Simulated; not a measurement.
# Re2Li4O6Cl, r2SCAN: a self-consistent calculation at fixed positions

Program: an electronic-structure code (development build), plane waves with its own PAW datasets. The cell is a crystal's, with a point defect. It was generated, and needn't be a real material.

## Input

Lengths are in Å, energies in eV and positions fractional. Keys for the starting density, mixing and convergence are left out.

```yaml
crystal:
  lattice:
    - [5.423709, 0.079419, -0.024561]
    - [-2.643076, 4.678592, 0.070253]
    - [-2.713283, 1.599432, 5.402106]
  atoms:
    - { symbol: Re, position: [0.972606, 0.971559, 0.983173] }
    - { symbol: Re, position: [0.489706, 0.511842, 0.493549] }
    - { symbol: Li, position: [0.314749, 0.687388, 0.925752] }
    - { symbol: Li, position: [0.824578, 0.192544, 0.443729] }
    - { symbol: Li, position: [0.160769, 0.818983, 0.507352] }
    - { symbol: Li, position: [0.662835, 0.318616, 0.004483] }
    - { symbol: O, position: [0.875526, 0.754925, 0.764967] }
    - { symbol: O, position: [0.272409, 0.400786, 0.793158] }
    - { symbol: O, position: [0.59711, 0.078084, 0.766225] }
    - { symbol: O, position: [0.731069, 0.588861, 0.265955] }
    - { symbol: O, position: [0.104864, 0.210722, 0.273887] }
    - { symbol: O, position: [0.414065, 0.93195, 0.266366] }
    - { symbol: Cl, position: [0.7293, 0.889239, 0.193206] }
kpoints:
  mp_grid: { grid: [4, 4, 4], shift: [0.0, 0.0, 0.5] }
magnetization:
  spin_polarized: false
scf:
  occupations: { method: methfessel_paxton, width: 0.1638 }
  lower_state_search: "off"
hamiltonian:
  pseudopotentials: { kind: paw }
  xc: r2scan
total_charge: -1
basis:
  ecutwfc: 500
```

## Result

- Free energy: -27057.5382 eV per cell, -2081.3491 eV per atom (its zero depends on the PAW datasets)
- Energy extrapolated to zero smearing: -27057.5373 eV per cell
- Valence electrons: 86
- k-points at the start of the run: 32
- Spin: not polarised

Electrons near each atom are the smooth valence density's integral over a sphere (radii in Å: Re 1.40, Li 1.40, O 0.95, Cl 1.28). The spheres may overlap, only waves up to 11 Å⁻¹ are summed, and the values aren't ionic charges.

| Atom | Electrons |
|---|---|
| Re 1 | 14.22 |
| Re 2 | 13.59 |
| Li 3 | 3.40 |
| Li 4 | 3.04 |
| Li 5 | 3.14 |
| Li 6 | 3.28 |
| O 7 | 5.73 |
| O 8 | 5.64 |
| O 9 | 5.69 |
| O 10 | 6.11 |
| O 11 | 5.68 |
| O 12 | 5.69 |
| Cl 13 | 8.31 |

Long-wave Fourier components of the smooth valence density, as its integral over the cell times exp(-iG·r), in electrons:

| h k l | d, Å | Re | Im |
|---|---|---|---|
| 0 0 1 | 5.369 | 2.35 | -4.14 |
| 1 0 0 | 4.571 | -3.16 | 6.83 |
| 0 1 0 | 4.496 | 5.96 | 5.46 |
| 1 -1 -1 | 4.485 | -0.43 | 2.53 |
| 0 1 1 | 4.114 | 19.0 | -1.96 |
| 1 0 -1 | 4.091 | 12.9 | 2.59 |
| 1 -1 0 | 3.987 | 22.0 | 4.39 |
| 1 0 1 | 3.081 | 15.0 | 3.69 |
| 1 -1 -2 | 3.073 | 9.68 | -2.92 |
| 0 1 -1 | 3.025 | 13.2 | 3.86 |
| 1 1 0 | 2.755 | 6.61 | 4.36 |
| 2 -1 -1 | 2.711 | 8.17 | -1.99 |
| 0 1 2 | 2.691 | -1.88 | -1.24 |
| 1 -2 -1 | 2.686 | 8.77 | 1.28 |

This state isn't known to be the ground state.
